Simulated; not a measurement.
# Nb6Bi2, a composed functional: a self-consistent calculation at fixed positions

Program: an electronic-structure code (development build), plane waves with its own PAW datasets. The cell is a known structure type with other elements put in, at an estimated volume. It was generated, and needn't be a real material.

## Input

Lengths are in Å, energies in eV and positions fractional. Keys for the starting density, mixing and convergence are left out.

```yaml
crystal:
  lattice:
    - [5.369184, 0.0, 0.0]
    - [0.0, 5.369184, 0.0]
    - [0.0, 0.0, 5.369184]
  atoms:
    - { symbol: Nb, position: [0.25, 0.0, 0.5] }
    - { symbol: Nb, position: [0.5, 0.75, 0.0] }
    - { symbol: Nb, position: [0.75, 0.0, 0.5] }
    - { symbol: Nb, position: [0.5, 0.25, 0.0] }
    - { symbol: Nb, position: [0.0, 0.5, 0.75] }
    - { symbol: Nb, position: [0.0, 0.5, 0.25] }
    - { symbol: Bi, position: [0.0, 0.0, 0.0] }
    - { symbol: Bi, position: [0.5, 0.5, 0.5] }
kpoints:
  mp_grid: { grid: [4, 4, 4], shift: [0.5, 0.5, 0.5] }
magnetization:
  spin_polarized: false
scf:
  occupations: { method: fermi_dirac, width: 0.0532 }
  lower_state_search: "off"
hamiltonian:
  pseudopotentials: { kind: paw }
  xc: { exchange: r2scan, correlation: pbesol }
basis:
  ecutwfc: 500
```

## Result

- Free energy: -52275.8858 eV per cell, -6534.4857 eV per atom (its zero depends on the PAW datasets)
- Energy extrapolated to zero smearing: -52275.8800 eV per cell
- Valence electrons: 108
- k-points at the start of the run: 4
- Spin: not polarised

Electrons near each atom are the smooth valence density's integral over a sphere (radii in Å: Nb 1.40, Bi 1.40). The spheres may overlap, only waves up to 11 Å⁻¹ are summed, and the values aren't ionic charges.

| Atom | Electrons |
|---|---|
| Nb 1 | 11.40 |
| Nb 2 | 11.40 |
| Nb 3 | 11.40 |
| Nb 4 | 11.40 |
| Nb 5 | 11.40 |
| Nb 6 | 11.40 |
| Bi 7 | 13.16 |
| Bi 8 | 13.16 |

Long-wave Fourier components of the smooth valence density, as the integral over the cell of the density times exp(-iG·r), in electrons:

| h k l | d, Å | Re | Im |
|---|---|---|---|
| 0 1 1 | 3.797 | 2.50 | 0.00 |
| 0 1 -1 | 3.797 | 2.50 | 0.00 |
| 1 0 1 | 3.797 | 2.50 | 0.00 |
| 1 0 -1 | 3.797 | 2.50 | 0.00 |
| 1 1 0 | 3.797 | 2.50 | 0.00 |
| 1 -1 0 | 3.797 | 2.50 | 0.00 |
| 0 0 2 | 2.685 | 25.9 | 0.00 |
| 0 2 0 | 2.685 | 25.9 | 0.00 |
| 2 0 0 | 2.685 | 25.9 | 0.00 |
| 0 1 2 | 2.401 | 20.0 | 0.00 |
| 0 1 -2 | 2.401 | 20.0 | 0.00 |
| 0 2 1 | 2.401 | -20.0 | 0.00 |
| 0 2 -1 | 2.401 | -20.0 | 0.00 |
| 1 0 2 | 2.401 | -20.0 | 0.00 |

This state isn't known to be the ground state.
